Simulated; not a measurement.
# Pb2Tl4Hf2Se8, r2SCAN: a self-consistent calculation at fixed positions

Program: an electronic-structure code (development build), plane waves with its own PAW datasets. The cell matches entry 4337052 of the Crystallography Open Database, at 1.037 times its volume per atom.

## Input

Lengths are in Å, energies in eV and positions fractional. Keys for the starting density, mixing and convergence are left out.

```yaml
crystal:
  lattice:
    - [8.07085449, 4.28745167, 0.0]
    - [8.07085449, -4.28745167, 0.0]
    - [2.31194455, 0.0, -6.66860678]
  atoms:
    - { symbol: Pb, position: [0.62245, 0.37755, 0.75] }
    - { symbol: Pb, position: [0.37755, 0.62245, 0.25] }
    - { symbol: Tl, position: [0.62211, 0.87409, 0.77141] }
    - { symbol: Tl, position: [0.12591, 0.37789, 0.72859] }
    - { symbol: Tl, position: [0.37789, 0.12591, 0.22859] }
    - { symbol: Tl, position: [0.87409, 0.62211, 0.27141] }
    - { symbol: Hf, position: [0.12311, 0.87689, 0.75] }
    - { symbol: Hf, position: [0.87689, 0.12311, 0.25] }
    - { symbol: Se, position: [0.20173, 0.99571, 0.99644] }
    - { symbol: Se, position: [0.00429, 0.79827, 0.50356] }
    - { symbol: Se, position: [0.79827, 0.00429, 0.00356] }
    - { symbol: Se, position: [0.99571, 0.20173, 0.49644] }
    - { symbol: Se, position: [0.45103, 0.76643, 0.5331] }
    - { symbol: Se, position: [0.23357, 0.54897, 0.9669] }
    - { symbol: Se, position: [0.54897, 0.23357, 0.4669] }
    - { symbol: Se, position: [0.76643, 0.45103, 0.0331] }
kpoints:
  mp_grid: { grid: [3, 3, 3], shift: [0.5, 0.5, 0.5] }
magnetization:
  spin_polarized: false
scf:
  occupations: { method: fermi_dirac, width: 0.015 }
  lower_state_search: "off"
hamiltonian:
  pseudopotentials: { kind: paw }
  xc: r2scan
basis:
  ecutwfc: 500
```

## Result

- Free energy: -144982.5370 eV per cell, -9061.4086 eV per atom (its zero depends on the PAW datasets)
- Energy extrapolated to zero smearing: -144982.5370 eV per cell
- Valence electrons: 260
- k-points at the start of the run: 10
- Spin: not polarised

Electrons near each atom are the smooth valence density's integral over a sphere (radii in Å: Pb 1.40, Tl 1.40, Hf 1.40, Se 1.40). The spheres may overlap, only waves up to 11 Å⁻¹ are summed, and the values aren't ionic charges.

| Atom | Electrons |
|---|---|
| Pb 1 | 11.86 |
| Pb 2 | 11.86 |
| Tl 3 | 11.16 |
| Tl 4 | 11.16 |
| Tl 5 | 11.16 |
| Tl 6 | 11.16 |
| Hf 7 | 23.76 |
| Hf 8 | 23.76 |
| Se 9 | 15.11 |
| Se 10 | 15.11 |
| Se 11 | 15.11 |
| Se 12 | 15.11 |
| Se 13 | 15.06 |
| Se 14 | 15.06 |
| Se 15 | 15.06 |
| Se 16 | 15.06 |

Long-wave Fourier components of the smooth valence density, as its integral over the cell times exp(-iG·r), in electrons:

| h k l | d, Å | Re | Im |
|---|---|---|---|
| 1 1 0 | 7.626 | 58.3 | 0.00 |
| 0 1 0 | 7.474 | 29.5 | 0.00 |
| 1 0 0 | 7.474 | 29.5 | 0.00 |
| 0 1 1 | 5.428 | -29.7 | 0.00 |
| 1 0 1 | 5.428 | 29.7 | 0.00 |
| 0 1 -1 | 4.621 | 18.2 | 0.00 |
| 1 0 -1 | 4.621 | -18.2 | 0.00 |
| 1 2 0 | 4.373 | 17.7 | 0.00 |
| 2 1 0 | 4.373 | 17.7 | 0.00 |
| 1 -1 0 | 4.287 | -5.55 | 0.00 |
| 1 2 1 | 4.247 | -21.2 | 0.00 |
| 2 1 1 | 4.247 | 21.2 | 0.00 |
| 2 2 0 | 3.813 | 6.39 | 0.00 |
| 0 2 0 | 3.737 | 2.25 | 0.00 |

This state isn't known to be the ground state.
